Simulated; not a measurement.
# Co2B6V2, a composed functional: a self-consistent calculation at fixed positions

Program: an electronic-structure code (development build), plane waves with its own PAW datasets. The cell is disordered. It was generated, and needn't be a real material.

## Input

Lengths are in Å, energies in eV and positions fractional. Keys for the starting density, mixing and convergence are left out.

```yaml
crystal:
  lattice:
    - [4.0773, 0.745497, 0.439807]
    - [-0.02322, 4.412671, -0.215243]
    - [-0.19675, -0.204708, 4.775159]
  atoms:
    - { symbol: Co, position: [0.0816, 0.922281, 0.87886] }
    - { symbol: Co, position: [0.544174, 0.106333, 0.98578] }
    - { symbol: B, position: [0.63349, 0.937185, 0.353716] }
    - { symbol: B, position: [0.68789, 0.506904, 0.797114] }
    - { symbol: V, position: [0.962569, 0.417769, 0.158269] }
    - { symbol: V, position: [0.297535, 0.334783, 0.591621] }
    - { symbol: B, position: [0.026168, 0.767955, 0.484457] }
    - { symbol: B, position: [0.227289, 0.982794, 0.266818] }
    - { symbol: B, position: [0.835254, 0.175945, 0.565071] }
    - { symbol: B, position: [0.453341, 0.612314, 0.275266] }
kpoints:
  mp_grid: { grid: [5, 4, 4], shift: [0.0, 0.5, 0.5] }
magnetization:
  spin_polarized: false
scf:
  occupations: { method: gaussian, width: 0.041 }
  lower_state_search: "off"
hamiltonian:
  pseudopotentials: { kind: paw }
  xc: { exchange: r2scan, correlation: pbe }
basis:
  ecutwfc: 500
```

## Result

- Free energy: -17031.3234 eV per cell, -1703.1323 eV per atom (its zero depends on the PAW datasets)
- Energy extrapolated to zero smearing: -17031.3207 eV per cell
- Valence electrons: 78
- k-points at the start of the run: 40
- Spin: not polarised

Electrons near each atom are the smooth valence density's integral over a sphere (radii in Å: Co 1.39, B 1.15, V 1.40). The spheres may overlap, only waves up to 11 Å⁻¹ are summed, and the values aren't ionic charges.

| Atom | Electrons |
|---|---|
| Co 1 | 17.44 |
| Co 2 | 17.48 |
| B 3 | 3.44 |
| B 4 | 2.85 |
| V 5 | 12.81 |
| V 6 | 13.00 |
| B 7 | 3.39 |
| B 8 | 3.68 |
| B 9 | 3.40 |
| B 10 | 3.13 |

Long-wave Fourier components of the smooth valence density, as its integral over the cell times exp(-iG·r), in electrons:

| h k l | d, Å | Re | Im |
|---|---|---|---|
| 0 0 1 | 4.751 | 17.1 | 5.16 |
| 0 1 0 | 4.332 | 11.6 | -13.6 |
| 1 0 0 | 4.097 | 4.81 | -8.28 |
| 0 1 -1 | 3.378 | 17.2 | -10.7 |
| 1 1 0 | 3.276 | -4.08 | 9.29 |
| 1 0 1 | 3.223 | 8.44 | 5.95 |
| 0 1 1 | 3.049 | 15.0 | 9.46 |
| 1 0 -1 | 2.995 | -6.33 | 5.96 |
| 1 -1 0 | 2.747 | -4.47 | -11.2 |
| 1 1 -1 | 2.720 | 10.5 | -9.79 |
| 1 1 1 | 2.674 | -6.02 | 10.1 |
| 1 -1 1 | 2.506 | -6.14 | 0.49 |
| 0 0 2 | 2.375 | 10.2 | 1.73 |
| 1 -1 -1 | 2.268 | -21.5 | -23.0 |

This state isn't known to be the ground state.
